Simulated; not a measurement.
# S4Sc3K3, BLYP: a self-consistent calculation at fixed positions

Program: an electronic-structure code (development build), plane waves with its own PAW datasets. The system is an isolated atom, molecule or cluster in a periodic box.

## Input

Lengths are in Å, energies in eV and positions fractional. Keys for the starting density, mixing and convergence are left out.

```yaml
crystal:
  lattice:
    - [16.115055, 0.0, 0.0]
    - [0.0, 16.115055, 0.0]
    - [0.0, 0.0, 16.115055]
  atoms:
    - { symbol: S, position: [0.5, 0.361714425, 0.323994518] }
    - { symbol: Sc, position: [0.38024138, 0.430857213, 0.411997259] }
    - { symbol: S, position: [0.38024138, 0.569142666, 0.323994518] }
    - { symbol: Sc, position: [0.61975862, 0.430857213, 0.411997259] }
    - { symbol: S, position: [0.5, 0.5, 0.5] }
    - { symbol: S, position: [0.61975862, 0.569142666, 0.323994518] }
    - { symbol: K, position: [0.5, 0.361714571, 0.639523866] }
    - { symbol: Sc, position: [0.5, 0.638285453, 0.411997259] }
    - { symbol: K, position: [0.38024138, 0.569142811, 0.639523866] }
    - { symbol: K, position: [0.61975862, 0.569142811, 0.639523866] }
kpoints:
  mp_grid: { grid: [1, 1, 1], shift: [0.0, 0.0, 0.0] }
magnetization:
  spin_polarized: false
scf:
  occupations: { method: fermi_dirac, width: 0.0241 }
  lower_state_search: "off"
hamiltonian:
  pseudopotentials: { kind: paw }
  xc: blyp
basis:
  ecutwfc: 420
```

## Result

- Free energy: -14687.6999 eV per cell, -1468.7700 eV per atom (its zero depends on the PAW datasets)
- Energy extrapolated to zero smearing: -14687.6664 eV per cell
- Valence electrons: 84
- k-points at the start of the run: 1
- Spin: not polarised

Electrons near each atom are the smooth valence density's integral over a sphere (radii in Å: S 1.32, Sc 1.40, K 1.40). The spheres may overlap, only waves up to 11 Å⁻¹ are summed, and the values aren't ionic charges.

| Atom | Electrons |
|---|---|
| S 1 | 5.15 |
| Sc 2 | 9.34 |
| S 3 | 5.15 |
| Sc 4 | 9.34 |
| S 5 | 5.36 |
| S 6 | 5.15 |
| K 7 | 7.80 |
| Sc 8 | 9.34 |
| K 9 | 7.80 |
| K 10 | 7.80 |

Long-wave Fourier components of the smooth valence density, as its integral over the cell times exp(-iG·r), in electrons:

| h k l | d, Å | Re | Im |
|---|---|---|---|
| 0 0 1 | 16.115 | -57.6 | -13.2 |
| 0 1 0 | 16.115 | -68.1 | 0.33 |
| 1 0 0 | 16.115 | -68.1 | 0.00 |
| 0 1 1 | 11.395 | 46.6 | 10.5 |
| 0 1 -1 | 11.395 | 47.4 | -10.4 |
| 1 0 1 | 11.395 | 47.0 | 10.5 |
| 1 0 -1 | 11.395 | 47.0 | -10.5 |
| 1 1 0 | 11.395 | 54.3 | 0.62 |
| 1 -1 0 | 11.395 | 54.3 | -0.62 |
| 1 1 1 | 9.304 | -38.6 | -8.02 |
| 1 1 -1 | 9.304 | -37.1 | 8.23 |
| 1 -1 1 | 9.304 | -37.1 | -8.23 |
| 1 -1 -1 | 9.304 | -38.6 | 8.02 |
| 0 0 2 | 8.057 | 4.56 | 15.8 |

This state isn't known to be the ground state.
